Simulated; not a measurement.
# CdHgO2Nb, a composed functional: a self-consistent calculation at fixed positions

Program: an electronic-structure code (development build), plane waves with its own PAW datasets. The cell is a crystal's, with a point defect. It was generated, and needn't be a real material.

## Input

Lengths are in Å, energies in eV and positions fractional. Keys for the starting density, mixing and convergence are left out.

```yaml
crystal:
  lattice:
    - [3.218737, 1.8708, 0.001774]
    - [3.218598, -1.870561, 0.002284]
    - [0.136175, 0.000873, -6.360179]
  atoms:
    - { symbol: Cd, position: [0.983877, 0.019413, 0.983989] }
    - { symbol: Hg, position: [0.484877, 0.457678, 0.531712] }
    - { symbol: O, position: [0.293677, 0.378867, 0.215582] }
    - { symbol: O, position: [0.686794, 0.664726, 0.804648] }
    - { symbol: Nb, position: [0.84682, 0.821555, 0.353321], spin: 1.0 }
kpoints:
  mp_grid: { grid: [6, 6, 3], shift: [0, 0, 0] }
magnetization:
  spin_polarized: true
scf:
  occupations: { method: fermi_dirac }
hamiltonian:
  pseudopotentials: { kind: paw }
  xc: { preset: r2scan0, exx: 0.196 }
basis:
  ecutwfc: 500
```

## Result

- Free energy: -27785.3841 eV per cell, -5557.0768 eV per atom (its zero depends on the PAW datasets)
- Energy extrapolated to zero smearing: -27785.3728 eV per cell
- Valence electrons: 65
- k-points at the start of the run: 56
- Spin: collinear
- Total spin moment of the cell: about 1.6 μB

Electrons near each atom are the smooth valence density's integral over a sphere (radii in Å: Cd 1.40, Hg 1.40, O 0.95, Nb 1.40). The spheres may overlap, only waves up to 11 Å⁻¹ are summed, and the values aren't ionic charges. The spin moments are the program's own, from other spheres that don't overlap.

| Atom | Electrons | Spin moment, μB |
|---|---|---|
| Cd 1 | 18.62 | 0.04 |
| Hg 2 | 19.21 | 0.05 |
| O 3 | 5.79 | 0.03 |
| O 4 | 5.56 | 0.10 |
| Nb 5 | 12.07 | 0.52 |

Long-wave Fourier components of the smooth valence density, as its integral over the cell times exp(-iG·r), in electrons:

| h k l | d, Å | Re | Im |
|---|---|---|---|
| 0 0 1 | 6.360 | -3.01 | -3.51 |
| 1 0 0 | 3.235 | 2.07 | 6.05 |
| 0 1 0 | 3.234 | -1.38 | 2.27 |
| 1 1 0 | 3.218 | 17.9 | 11.1 |
| 0 0 2 | 3.180 | 16.1 | 5.73 |
| 1 1 1 | 2.896 | 13.3 | -2.76 |
| 1 0 1 | 2.896 | 18.1 | -4.80 |
| 0 1 1 | 2.895 | 20.2 | -3.66 |
| 0 1 -1 | 2.871 | 22.2 | 0.88 |
| 1 0 -1 | 2.871 | 25.1 | 4.19 |
| 1 1 -1 | 2.848 | -8.18 | -13.5 |
| 1 1 2 | 2.286 | 23.2 | -3.00 |
| 1 0 2 | 2.280 | -4.72 | 7.54 |
| 0 1 2 | 2.279 | -2.53 | 2.59 |

This state isn't known to be the ground state.
